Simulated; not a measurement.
# Sb4O6Ti4, PBE +U: a self-consistent calculation at fixed positions

Program: an electronic-structure code (development build), plane waves with its own PAW datasets. The cell is a known structure type with other elements put in, then strained and with its atoms displaced. It was generated, and needn't be a real material.

## Input

Lengths are in Å, energies in eV and positions fractional. Keys for the starting density, mixing and convergence are left out.

```yaml
crystal:
  lattice:
    - [0.020634, 7.670666, 0.033149]
    - [3.784638, 0.010317, 0.032693]
    - [1.832297, 1.88978, -7.518007]
  atoms:
    - { symbol: Sb, position: [0.061356, 0.14249, 0.747941] }
    - { symbol: Sb, position: [0.557708, 0.118355, 0.756326] }
    - { symbol: Sb, position: [0.440732, 0.889508, 0.245936] }
    - { symbol: Sb, position: [0.933227, 0.879182, 0.243618] }
    - { symbol: O, position: [0.157908, 0.310059, 0.363336] }
    - { symbol: O, position: [0.664591, 0.318079, 0.362789] }
    - { symbol: O, position: [0.340075, 0.702637, 0.631476] }
    - { symbol: O, position: [0.842994, 0.696785, 0.634172] }
    - { symbol: Ti, position: [0.24602, 0.000929, 0.997977], spin: 1.0 }
    - { symbol: Ti, position: [0.747256, 0.977447, 0.00558], spin: 1.0 }
    - { symbol: Ti, position: [0.996702, 0.49094, 0.992809], spin: 1.0 }
    - { symbol: Ti, position: [0.49708, 0.504552, 0.002235], spin: 1.0 }
    - { symbol: O, position: [0.251898, 0.501564, 0.000126] }
    - { symbol: O, position: [0.76138, 0.50605, 0.002637] }
kpoints:
  mp_grid: { grid: [3, 5, 3], shift: [0.5, 0.0, 0.0] }
magnetization:
  spin_polarized: true
scf:
  occupations: { method: methfessel_paxton, width: 0.012 }
hamiltonian:
  pseudopotentials: { kind: paw }
  xc: pbe
  hubbard:
    sites: [{ species: Ti, l: d, u_eff: 4.29 }]
    projectors: all-electron-ortho-atomic
basis:
  ecutwfc: 420
```

## Result

- Free energy: -39312.6544 eV per cell, -2808.0467 eV per atom (its zero depends on the PAW datasets)
- Energy extrapolated to zero smearing: -39312.6544 eV per cell
- Valence electrons: 144
- k-points at the start of the run: 23
- Spin: collinear
- Total spin moment of the cell: about 1.6 μB

Electrons near each atom are the smooth valence density's integral over a sphere (radii in Å: Sb 1.40, O 0.95, Ti 1.40). The spheres may overlap, only waves up to 11 Å⁻¹ are summed, and the values aren't ionic charges. The spin moments are the program's own, from other spheres that don't overlap.

| Atom | Electrons | Spin moment, μB |
|---|---|---|
| Sb 1 | 13.11 | 0.01 |
| Sb 2 | 13.13 | 0.02 |
| Sb 3 | 13.14 | 0.02 |
| Sb 4 | 13.13 | 0.00 |
| O 5 | 5.30 | 0.22 |
| O 6 | 5.31 | 0.26 |
| O 7 | 5.31 | 0.22 |
| O 8 | 5.30 | 0.39 |
| Ti 9 | 11.88 | 0.22 |
| Ti 10 | 12.01 | 0.05 |
| Ti 11 | 12.06 | 0.04 |
| Ti 12 | 11.78 | -0.08 |
| O 13 | 5.95 | -0.01 |
| O 14 | 5.99 | -0.01 |

Long-wave Fourier components of the smooth valence density, as its integral over the cell times exp(-iG·r), in electrons:

| h k l | d, Å | Re | Im |
|---|---|---|---|
| 0 0 1 | 7.542 | 40.7 | -0.20 |
| 1 0 0 | 7.449 | 0.35 | 0.38 |
| 1 0 1 | 6.073 | 1.26 | 1.07 |
| 1 0 -1 | 4.762 | -1.58 | -0.29 |
| 0 0 2 | 3.771 | 0.40 | -0.89 |
| 1 0 2 | 3.743 | 1.05 | -0.53 |
| 2 0 0 | 3.725 | 11.6 | 1.57 |
| 2 0 1 | 3.709 | 11.8 | 2.30 |
| 0 1 0 | 3.686 | 12.6 | 0.12 |
| 0 1 1 | 3.656 | 10.3 | -0.02 |
| 1 1 1 | 3.372 | -0.65 | -0.94 |
| 1 -1 0 | 3.370 | 0.33 | 1.41 |
| 1 1 0 | 3.241 | -3.89 | -1.39 |
| 1 -1 -1 | 3.198 | 1.69 | 1.51 |

This state isn't known to be the ground state.
